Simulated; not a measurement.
# CuEr, PBE: a self-consistent calculation at fixed positions

Program: an electronic-structure code (development build), plane waves with its own PAW datasets. The cell matches entry 1524171 of the Crystallography Open Database, at 0.988 times its volume per atom.

## Input

Lengths are in Å, energies in eV and positions fractional. Keys for the starting density, mixing and convergence are left out.

```yaml
crystal:
  lattice:
    - [3.41510803, 0.0, 0.0]
    - [0.0, 3.41510803, 0.0]
    - [0.0, 0.0, 3.41510803]
  atoms:
    - { symbol: Cu, position: [0.0, 0.0, 0.0], spin: 1.0 }
    - { symbol: Er, position: [0.5, 0.5, 0.5], spin: -3.0 }
kpoints:
  mp_grid: { grid: [5, 5, 5], shift: [0.5, 0.5, 0.5] }
magnetization:
  spin_polarized: true
scf:
  occupations: { method: fermi_dirac }
hamiltonian:
  pseudopotentials: { kind: paw }
  xc: pbe
basis:
  ecutwfc: 420
```

## Result

- Free energy: -18712.8624 eV per cell, -9356.4312 eV per atom (its zero depends on the PAW datasets)
- Energy extrapolated to zero smearing: -18712.7812 eV per cell
- Valence electrons: 41
- k-points at the start of the run: 63 (the crystal's symmetry wasn't imposed)
- Spin: collinear
- Total spin moment of the cell: about -2.5 μB

Electrons near each atom are the smooth valence density's integral over a sphere (radii in Å: Cu 1.40, Er 1.40). The spheres may overlap, only waves up to 11 Å⁻¹ are summed, and the values aren't ionic charges. The spin moments are the program's own, from other spheres that don't overlap.

| Atom | Electrons | Spin moment, μB |
|---|---|---|
| Cu 1 | 18.49 | 0.01 |
| Er 2 | 19.92 | -2.54 |

Long-wave Fourier components of the smooth valence density, as its integral over the cell times exp(-iG·r), in electrons:

| h k l | d, Å | Re | Im |
|---|---|---|---|
| 0 0 1 | 3.415 | -0.24 | 0.00 |
| 0 1 0 | 3.415 | -0.24 | 0.00 |
| 1 0 0 | 3.415 | -0.24 | 0.00 |
| 0 1 1 | 2.415 | 25.2 | 0.00 |
| 0 1 -1 | 2.415 | 25.2 | 0.00 |
| 1 0 1 | 2.415 | 25.2 | 0.00 |
| 1 0 -1 | 2.415 | 25.2 | 0.00 |
| 1 1 0 | 2.415 | 25.2 | 0.00 |
| 1 -1 0 | 2.415 | 25.2 | 0.00 |
| 1 1 1 | 1.972 | 1.05 | 0.00 |
| 1 1 -1 | 1.972 | 1.05 | 0.00 |
| 1 -1 1 | 1.972 | 1.05 | 0.00 |
| 1 -1 -1 | 1.972 | 1.05 | 0.00 |
| 0 0 2 | 1.708 | 18.1 | 0.00 |

This state isn't known to be the ground state. An open f shell has many self-consistent states, and a run often ends in a higher one.
